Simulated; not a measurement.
# KZn3, r2SCAN: a self-consistent calculation at fixed positions

Program: an electronic-structure code (development build), plane waves with its own PAW datasets. The cell is a known structure type with other elements put in, at an estimated volume. It was generated, and needn't be a real material.

## Input

Lengths are in Å, energies in eV and positions fractional. Keys for the starting density, mixing and convergence are left out.

```yaml
crystal:
  lattice:
    - [4.285648, 0.0, 0.0]
    - [0.0, 4.285648, 0.0]
    - [0.0, 0.0, 4.285648]
  atoms:
    - { symbol: K, position: [0.0, 0.0, 0.0] }
    - { symbol: Zn, position: [0.0, 0.5, 0.5] }
    - { symbol: Zn, position: [0.5, 0.0, 0.5] }
    - { symbol: Zn, position: [0.5, 0.5, 0.0] }
kpoints:
  mp_grid: { grid: [4, 4, 4], shift: [0.0, 0.0, 0.0] }
magnetization:
  spin_polarized: false
scf:
  occupations: { method: fermi_dirac, width: 0.0225 }
  lower_state_search: "off"
hamiltonian:
  pseudopotentials: { kind: paw }
  xc: r2scan
basis:
  ecutwfc: 500
```

## Result

- Free energy: -11517.6089 eV per cell, -2879.4022 eV per atom (its zero depends on the PAW datasets)
- Energy extrapolated to zero smearing: -11517.6054 eV per cell
- Valence electrons: 45
- k-points at the start of the run: 10
- Spin: not polarised

Electrons near each atom are the smooth valence density's integral over a sphere (radii in Å: K 1.40, Zn 1.40). The spheres may overlap, only waves up to 11 Å⁻¹ are summed, and the values aren't ionic charges.

| Atom | Electrons |
|---|---|
| K 1 | 8.07 |
| Zn 2 | 11.11 |
| Zn 3 | 11.11 |
| Zn 4 | 11.11 |

Long-wave Fourier components of the smooth valence density, as its integral over the cell times exp(-iG·r), in electrons:

| h k l | d, Å | Re | Im |
|---|---|---|---|
| 0 0 1 | 4.286 | -3.43 | 0.00 |
| 0 1 0 | 4.286 | -3.43 | 0.00 |
| 1 0 0 | 4.286 | -3.43 | 0.00 |
| 0 1 1 | 3.030 | -3.38 | 0.00 |
| 0 1 -1 | 3.030 | -3.38 | 0.00 |
| 1 0 1 | 3.030 | -3.38 | 0.00 |
| 1 0 -1 | 3.030 | -3.38 | 0.00 |
| 1 1 0 | 3.030 | -3.38 | 0.00 |
| 1 -1 0 | 3.030 | -3.38 | 0.00 |
| 1 1 1 | 2.474 | 26.5 | 0.00 |
| 1 1 -1 | 2.474 | 26.5 | 0.00 |
| 1 -1 1 | 2.474 | 26.5 | 0.00 |
| 1 -1 -1 | 2.474 | 26.5 | 0.00 |
| 0 0 2 | 2.143 | 23.6 | 0.00 |

This state isn't known to be the ground state.
